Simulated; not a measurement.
# Ga4Te2O2, PBE: a self-consistent calculation at fixed positions

Program: an electronic-structure code (development build), plane waves with its own PAW datasets. The cell is a known structure type with other elements put in, then strained and with its atoms displaced. It was generated, and needn't be a real material.

## Input

Lengths are in Å, energies in eV and positions fractional. Keys for the starting density, mixing and convergence are left out.

```yaml
crystal:
  lattice:
    - [4.338608, -0.004967, -0.011748]
    - [-0.004967, 4.351905, 0.009521]
    - [-0.023208, 0.018808, 8.575473]
  atoms:
    - { symbol: Ga, position: [0.723923, 0.764427, 0.155508] }
    - { symbol: Ga, position: [0.254376, 0.25728, 0.826426] }
    - { symbol: Ga, position: [0.261814, 0.745495, 0.508309] }
    - { symbol: Ga, position: [0.750553, 0.238684, 0.486881] }
    - { symbol: Te, position: [0.274357, 0.265459, 0.203548] }
    - { symbol: Te, position: [0.75604, 0.752099, 0.805073] }
    - { symbol: O, position: [0.751234, 0.748988, 0.418803] }
    - { symbol: O, position: [0.258333, 0.274311, 0.582105] }
kpoints:
  mp_grid: { grid: [4, 4, 2], shift: [0.5, 0.0, 0.0] }
magnetization:
  spin_polarized: false
scf:
  occupations: { method: fermi_dirac }
  lower_state_search: "off"
hamiltonian:
  pseudopotentials: { kind: paw }
  xc: pbe
basis:
  ecutwfc: 420
```

## Result

- Free energy: -30225.5062 eV per cell, -3778.1883 eV per atom (its zero depends on the PAW datasets)
- Energy extrapolated to zero smearing: -30225.4563 eV per cell
- Valence electrons: 96
- k-points at the start of the run: 16
- Spin: not polarised

Electrons near each atom are the smooth valence density's integral over a sphere (radii in Å: Ga 1.40, Te 1.40, O 0.95). The spheres may overlap, only waves up to 11 Å⁻¹ are summed, and the values aren't ionic charges.

| Atom | Electrons |
|---|---|
| Ga 1 | 11.70 |
| Ga 2 | 11.77 |
| Ga 3 | 11.77 |
| Ga 4 | 11.75 |
| Te 5 | 14.04 |
| Te 6 | 14.03 |
| O 7 | 5.53 |
| O 8 | 5.56 |

Long-wave Fourier components of the smooth valence density, as its integral over the cell times exp(-iG·r), in electrons:

| h k l | d, Å | Re | Im |
|---|---|---|---|
| 0 0 1 | 8.575 | -12.7 | 0.11 |
| 0 1 0 | 4.352 | -0.90 | 0.10 |
| 1 0 0 | 4.339 | -4.39 | 0.02 |
| 0 0 2 | 4.288 | -2.94 | 0.53 |
| 0 1 1 | 3.888 | -0.27 | 1.03 |
| 1 0 -1 | 3.880 | -2.72 | -1.51 |
| 0 1 -1 | 3.874 | 0.83 | 1.86 |
| 1 0 1 | 3.863 | 1.74 | 4.49 |
| 1 -1 0 | 3.076 | 27.9 | 3.67 |
| 1 1 0 | 3.069 | -27.7 | 3.97 |
| 0 1 2 | 3.061 | 0.06 | 2.74 |
| 1 0 -2 | 3.058 | 6.43 | -0.14 |
| 0 1 -2 | 3.048 | 1.19 | 2.38 |
| 1 0 2 | 3.042 | -4.58 | 4.87 |

This state isn't known to be the ground state.
